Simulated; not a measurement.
# SF4Cu, B3LYP: a self-consistent calculation at fixed positions

Program: an electronic-structure code (development build), plane waves with its own PAW datasets. The cell is a known structure type with other elements put in, at an estimated volume. It was generated, and needn't be a real material.

## Input

Lengths are in Å, energies in eV and positions fractional. Keys for the starting density, mixing and convergence are left out.

```yaml
crystal:
  lattice:
    - [0.0, 3.7914996, 3.7914996]
    - [3.7914996, 0.0, 3.7914996]
    - [3.7914996, 3.7914996, 0.0]
  atoms:
    - { symbol: S, position: [0.0, 0.0, 0.0] }
    - { symbol: F, position: [0.88, 0.88, 0.88] }
    - { symbol: F, position: [0.88, 0.88, 0.36] }
    - { symbol: F, position: [0.36, 0.88, 0.88] }
    - { symbol: F, position: [0.88, 0.36, 0.88] }
    - { symbol: Cu, position: [0.75, 0.75, 0.75], spin: 1.0 }
kpoints:
  mp_grid: { grid: [4, 4, 4], shift: [0, 0, 0] }
magnetization:
  spin_polarized: true
scf:
  occupations: { method: fermi_dirac, width: 0.0184 }
hamiltonian:
  pseudopotentials: { kind: paw }
  xc: b3lyp
basis:
  ecutwfc: 420
```

## Result

- Free energy: -10766.4657 eV per cell, -1794.4110 eV per atom (its zero depends on the PAW datasets)
- Energy extrapolated to zero smearing: -10766.4657 eV per cell
- Valence electrons: 53
- k-points at the start of the run: 8
- Spin: collinear
- Total spin moment of the cell: about 1.0 μB

Electrons near each atom are the smooth valence density's integral over a sphere (radii in Å: S 1.32, F 0.96, Cu 1.40). The spheres may overlap, only waves up to 11 Å⁻¹ are summed, and the values aren't ionic charges. The spin moments are the program's own, from other spheres that don't overlap.

| Atom | Electrons | Spin moment, μB |
|---|---|---|
| S 1 | 8.69 | 0.16 |
| F 2 | 7.00 | 0.06 |
| F 3 | 7.00 | 0.06 |
| F 4 | 7.00 | 0.06 |
| F 5 | 7.00 | 0.06 |
| Cu 6 | 21.30 | -0.01 |

Long-wave Fourier components of the smooth valence density, as its integral over the cell times exp(-iG·r), in electrons:

| h k l | d, Å | Re | Im |
|---|---|---|---|
| 0 0 1 | 4.378 | 13.3 | 24.5 |
| 0 1 0 | 4.378 | 13.3 | 24.5 |
| 1 0 0 | 4.378 | 13.3 | 24.5 |
| 1 1 1 | 4.378 | 13.3 | -24.5 |
| 0 1 1 | 3.792 | -11.2 | 0.00 |
| 1 0 1 | 3.792 | -11.2 | 0.00 |
| 1 1 0 | 3.792 | -11.2 | 0.00 |
| 0 1 -1 | 2.681 | 15.9 | 0.00 |
| 1 0 -1 | 2.681 | 15.9 | 0.00 |
| 1 1 2 | 2.681 | 15.9 | 0.00 |
| 1 2 1 | 2.681 | 15.9 | 0.00 |
| 1 -1 0 | 2.681 | 15.9 | 0.00 |
| 2 1 1 | 2.681 | 15.9 | 0.00 |
| 0 1 2 | 2.286 | -4.81 | -6.14 |

This state isn't known to be the ground state.
